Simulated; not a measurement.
# O6Cu3LuBa2, PBE: a self-consistent calculation at fixed positions

Program: an electronic-structure code (development build), plane waves with its own PAW datasets. The cell is a slab in vacuum. It was generated, and needn't be a real material.

## Input

Lengths are in Å, energies in eV and positions fractional. Keys for the starting density, mixing and convergence are left out.

```yaml
crystal:
  lattice:
    - [12.033123, 0.0, 0.0]
    - [-0.248557, 3.805688, 0.0]
    - [0.0, 0.0, 16.852224]
  atoms:
    - { symbol: O, position: [0.159073, 0.011136, 0.178402] }
    - { symbol: O, position: [0.854787, 0.023882, 0.174508] }
    - { symbol: Cu, position: [0.364428, 0.040264, 0.17347] }
    - { symbol: Cu, position: [0.617943, 0.051125, 0.171439] }
    - { symbol: Lu, position: [0.499588, 0.534331, 0.057705] }
    - { symbol: Ba, position: [0.196092, 0.491796, 0.063086] }
    - { symbol: Ba, position: [0.799313, 0.480438, 0.065602] }
    - { symbol: Cu, position: [0.008427, 0.04034, 0.181456] }
    - { symbol: O, position: [0.36558, 0.998584, 0.069399] }
    - { symbol: O, position: [0.380511, 0.532045, 0.178686] }
    - { symbol: O, position: [0.621695, 0.986547, 0.062885] }
    - { symbol: O, position: [0.611431, 0.530805, 0.175782] }
kpoints:
  mp_grid: { grid: [2, 5, 1], shift: [0.0, 0.0, 0.0] }
magnetization:
  spin_polarized: false
scf:
  occupations: { method: fermi_dirac }
  lower_state_search: "off"
hamiltonian:
  pseudopotentials: { kind: paw }
  xc: pbe
basis:
  ecutwfc: 420
```

## Result

- Free energy: -49910.8125 eV per cell, -4159.2344 eV per atom (its zero depends on the PAW datasets)
- Energy extrapolated to zero smearing: -49910.6624 eV per cell
- Valence electrons: 138
- k-points at the start of the run: 6
- Spin: not polarised

Electrons near each atom are the smooth valence density's integral over a sphere (radii in Å: O 0.95, Cu 1.40, Lu 1.40, Ba 1.40). The spheres may overlap, only waves up to 11 Å⁻¹ are summed, and the values aren't ionic charges.

| Atom | Electrons |
|---|---|
| O 1 | 5.52 |
| O 2 | 5.51 |
| Cu 3 | 19.22 |
| Cu 4 | 19.08 |
| Lu 5 | 22.83 |
| Ba 6 | 7.36 |
| Ba 7 | 7.38 |
| Cu 8 | 18.89 |
| O 9 | 5.65 |
| O 10 | 5.57 |
| O 11 | 5.65 |
| O 12 | 5.60 |

Long-wave Fourier components of the smooth valence density, as its integral over the cell times exp(-iG·r), in electrons:

| h k l | d, Å | Re | Im |
|---|---|---|---|
| 0 0 1 | 16.852 | 87.3 | -93.1 |
| 1 0 0 | 12.008 | -36.0 | -3.25 |
| 1 0 1 | 9.779 | -32.8 | 16.0 |
| 1 0 -1 | 9.779 | -27.0 | -18.5 |
| 0 0 2 | 8.426 | -9.81 | -99.2 |
| 1 0 2 | 6.897 | -17.7 | 28.0 |
| 1 0 -2 | 6.897 | -13.4 | -23.8 |
| 2 0 0 | 6.004 | 24.2 | -1.81 |
| 2 0 1 | 5.656 | 14.4 | -17.0 |
| 2 0 -1 | 5.656 | 16.7 | 14.7 |
| 0 0 3 | 5.617 | -54.8 | -30.5 |
| 1 0 3 | 5.088 | -0.89 | 26.4 |
| 1 0 -3 | 5.088 | -3.11 | -21.3 |
| 2 0 2 | 4.889 | -1.60 | -16.6 |

This state isn't known to be the ground state.
